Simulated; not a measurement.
# HSnSrGa, B3LYP5: a self-consistent calculation at fixed positions

Program: an electronic-structure code (development build), plane waves with its own PAW datasets. The cell is a known structure type with other elements put in, then strained and with its atoms displaced. It was generated, and needn't be a real material.

## Input

Lengths are in Å, energies in eV and positions fractional. Keys for the starting density, mixing and convergence are left out.

```yaml
crystal:
  lattice:
    - [2.175388, 3.759373, -0.024221]
    - [-2.182743, 3.763619, -0.009103]
    - [-0.017858, -0.022728, 5.130619]
  atoms:
    - { symbol: H, position: [0.659084, 0.69826, 0.886989] }
    - { symbol: Sn, position: [0.326475, 0.34031, 0.431344] }
    - { symbol: Sr, position: [0.999361, 0.987109, 0.994828] }
    - { symbol: Ga, position: [0.681981, 0.671999, 0.545681] }
kpoints:
  mp_grid: { grid: [3, 3, 2], shift: [0, 0, 0] }
magnetization:
  spin_polarized: false
scf:
  occupations: { method: fermi_dirac }
hamiltonian:
  pseudopotentials: { kind: paw }
  xc: b3lyp5
basis:
  ecutwfc: 420
```

## Result

The hybrid ran on the mesh above. Its free energy and density were then corrected to a 5×5×4 mesh, by adding the change that a BLYP run showed between the two meshes.

- Free energy: -13390.8392 eV per cell, -3347.7098 eV per atom (its zero depends on the PAW datasets)
- Valence electrons: 38
- k-points at the start of the run: 10
- Spin: not polarised

Electrons near each atom are the smooth valence density's integral over a sphere (radii in Å: H 0.66, Sn 1.40, Sr 1.40, Ga 1.40). The spheres may overlap, only waves up to 11 Å⁻¹ are summed, and the values aren't ionic charges.

| Atom | Electrons |
|---|---|
| H 1 | 0.69 |
| Sn 2 | 12.56 |
| Sr 3 | 8.03 |
| Ga 4 | 12.27 |

Long-wave Fourier components of the smooth valence density, as its integral over the cell times exp(-iG·r), in electrons:

| h k l | d, Å | Re | Im |
|---|---|---|---|
| 0 0 1 | 5.130 | -13.2 | -0.78 |
| 0 1 0 | 3.774 | -4.60 | 1.96 |
| 1 0 0 | 3.768 | -3.46 | 1.27 |
| 1 1 0 | 3.761 | -5.86 | 0.28 |
| 1 0 -1 | 3.052 | 17.5 | -1.27 |
| 1 1 -1 | 3.046 | 7.94 | 0.40 |
| 0 1 1 | 3.042 | 6.95 | 0.17 |
| 0 1 -1 | 3.038 | 18.4 | -1.17 |
| 1 0 1 | 3.022 | 5.57 | -0.42 |
| 1 1 1 | 3.021 | 18.8 | 0.45 |
| 0 0 2 | 2.565 | 15.4 | 1.68 |
| 1 -1 0 | 2.179 | 16.4 | -0.04 |
| 1 2 0 | 2.175 | 16.3 | -1.19 |
| 2 1 0 | 2.172 | 16.3 | -1.21 |

This state isn't known to be the ground state.
